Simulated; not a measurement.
# NiSi3P4, a composed functional: a self-consistent calculation at fixed positions

Program: an electronic-structure code (development build), plane waves with its own PAW datasets. The cell is strained, with displaced atoms. It was generated, and needn't be a real material.

## Input

Lengths are in Å, energies in eV and positions fractional. Keys for the starting density, mixing and convergence are left out.

```yaml
crystal:
  lattice:
    - [-0.059288, 5.216541, -0.092393]
    - [5.125157, -0.059288, 0.098975]
    - [2.433668, 2.671292, -5.172744]
  atoms:
    - { symbol: Ni, position: [0.00324, 0.004362, 0.989403] }
    - { symbol: Si, position: [0.498896, 0.501831, 0.999843] }
    - { symbol: P, position: [0.637742, 0.121511, 0.232813] }
    - { symbol: P, position: [0.869017, 0.872368, 0.765361] }
    - { symbol: P, position: [0.125072, 0.640283, 0.23497] }
    - { symbol: P, position: [0.362748, 0.355062, 0.768843] }
    - { symbol: Si, position: [0.249107, 0.744685, 0.501901] }
    - { symbol: Si, position: [0.763487, 0.242229, 0.50379] }
kpoints:
  mp_grid: { grid: [4, 4, 4], shift: [0.0, 0.0, 0.5] }
magnetization:
  spin_polarized: false
scf:
  occupations: { method: fermi_dirac }
  lower_state_search: "off"
hamiltonian:
  pseudopotentials: { kind: paw }
  xc: { exchange: { pbe: 0.9, rpbe: 0.1 }, correlation: lyp }
basis:
  ecutwfc: 420
```

## Result

- Free energy: -10780.6883 eV per cell, -1347.5860 eV per atom (its zero depends on the PAW datasets)
- Energy extrapolated to zero smearing: -10780.6809 eV per cell
- Valence electrons: 50
- k-points at the start of the run: 32
- Spin: not polarised

Electrons near each atom are the smooth valence density's integral over a sphere (radii in Å: Ni 1.38, Si 1.40, P 1.39). The spheres may overlap, only waves up to 11 Å⁻¹ are summed, and the values aren't ionic charges.

| Atom | Electrons |
|---|---|
| Ni 1 | 18.40 |
| Si 2 | 3.88 |
| P 3 | 4.96 |
| P 4 | 5.12 |
| P 5 | 4.98 |
| P 6 | 5.05 |
| Si 7 | 3.63 |
| Si 8 | 3.64 |

Long-wave Fourier components of the smooth valence density, as its integral over the cell times exp(-iG·r), in electrons:

| h k l | d, Å | Re | Im |
|---|---|---|---|
| 0 0 1 | 5.171 | 15.2 | 1.18 |
| 1 0 1 | 4.722 | 13.6 | 0.62 |
| 0 1 0 | 4.660 | 14.2 | -0.38 |
| 1 0 0 | 4.591 | 14.1 | -0.26 |
| 0 1 1 | 4.522 | 14.1 | 0.56 |
| 1 -1 0 | 3.694 | 13.4 | 0.34 |
| 1 1 1 | 3.614 | 13.3 | 0.35 |
| 1 -1 1 | 3.083 | 17.4 | 8.60 |
| 1 1 0 | 2.966 | 16.5 | 6.46 |
| 1 1 2 | 2.959 | 16.8 | -5.97 |
| 1 -1 -1 | 2.934 | 16.5 | -7.83 |
| 1 0 2 | 2.923 | 12.5 | 1.43 |
| 0 1 -1 | 2.911 | 12.2 | -1.32 |
| 1 0 -1 | 2.830 | 12.2 | -1.12 |

This state isn't known to be the ground state.
